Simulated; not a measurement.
# Ni4Pd2O8, r2SCAN: a self-consistent calculation at fixed positions

Program: an electronic-structure code (development build), plane waves with its own PAW datasets. The cell is a known structure type with other elements put in, then strained and with its atoms displaced. It was generated, and needn't be a real material.

## Input

Lengths are in Å, energies in eV and positions fractional. Keys for the starting density, mixing and convergence are left out.

```yaml
crystal:
  lattice:
    - [0.250988, 4.036299, 3.930574]
    - [4.062758, 0.129844, 4.051717]
    - [4.159291, 4.253975, 0.033312]
  atoms:
    - { symbol: Ni, position: [0.483115, 0.5101, 0.49876] }
    - { symbol: Ni, position: [0.006565, 0.505471, 0.491977] }
    - { symbol: Ni, position: [0.505306, 0.489293, 0.003408] }
    - { symbol: Ni, position: [0.504715, 0.994222, 0.508529] }
    - { symbol: Pd, position: [0.878564, 0.86483, 0.887762] }
    - { symbol: Pd, position: [0.129386, 0.112112, 0.131951] }
    - { symbol: O, position: [0.245072, 0.247011, 0.263328] }
    - { symbol: O, position: [0.24579, 0.742886, 0.756164] }
    - { symbol: O, position: [0.251402, 0.252265, 0.747511] }
    - { symbol: O, position: [0.745362, 0.258917, 0.757471] }
    - { symbol: O, position: [0.763774, 0.237823, 0.254619] }
    - { symbol: O, position: [0.759121, 0.741365, 0.752097] }
    - { symbol: O, position: [0.250497, 0.765645, 0.233022] }
    - { symbol: O, position: [0.768927, 0.749091, 0.235227] }
kpoints:
  mp_grid: { grid: [4, 4, 4], shift: [0.0, 0.0, 0.5] }
magnetization:
  spin_polarized: false
scf:
  occupations: { method: gaussian, width: 0.0789 }
  lower_state_search: "off"
hamiltonian:
  pseudopotentials: { kind: paw }
  xc: r2scan
basis:
  ecutwfc: 500
```

## Result

- Free energy: -41878.4990 eV per cell, -2991.3214 eV per atom (its zero depends on the PAW datasets)
- Energy extrapolated to zero smearing: -41878.4828 eV per cell
- Valence electrons: 156
- k-points at the start of the run: 32
- Spin: not polarised

Electrons near each atom are the smooth valence density's integral over a sphere (radii in Å: Ni 1.38, Pd 1.40, O 0.95). The spheres may overlap, only waves up to 11 Å⁻¹ are summed, and the values aren't ionic charges.

| Atom | Electrons |
|---|---|
| Ni 1 | 18.02 |
| Ni 2 | 18.23 |
| Ni 3 | 18.15 |
| Ni 4 | 18.04 |
| Pd 5 | 19.81 |
| Pd 6 | 20.02 |
| O 7 | 5.79 |
| O 8 | 6.01 |
| O 9 | 5.79 |
| O 10 | 5.79 |
| O 11 | 6.02 |
| O 12 | 5.79 |
| O 13 | 6.07 |
| O 14 | 5.95 |

Long-wave Fourier components of the smooth valence density, as its integral over the cell times exp(-iG·r), in electrons:

| h k l | d, Å | Re | Im |
|---|---|---|---|
| 1 1 1 | 4.789 | 11.6 | -1.44 |
| 0 0 1 | 4.733 | -9.57 | -1.58 |
| 0 1 0 | 4.590 | -10.6 | 2.45 |
| 1 0 0 | 4.406 | -9.35 | -1.84 |
| 1 0 1 | 4.068 | 0.30 | 0.57 |
| 0 1 1 | 3.972 | 0.70 | -1.13 |
| 1 1 0 | 3.971 | 0.12 | 2.32 |
| 1 1 2 | 2.974 | -22.4 | 3.48 |
| 0 1 -1 | 2.877 | 21.9 | 1.51 |
| 1 2 1 | 2.867 | -21.8 | -3.06 |
| 2 1 1 | 2.808 | -21.7 | 3.54 |
| 1 0 -1 | 2.754 | 21.3 | 4.84 |
| 1 -1 0 | 2.726 | 20.9 | -1.14 |
| 1 0 2 | 2.511 | -38.7 | 3.84 |

This state isn't known to be the ground state.
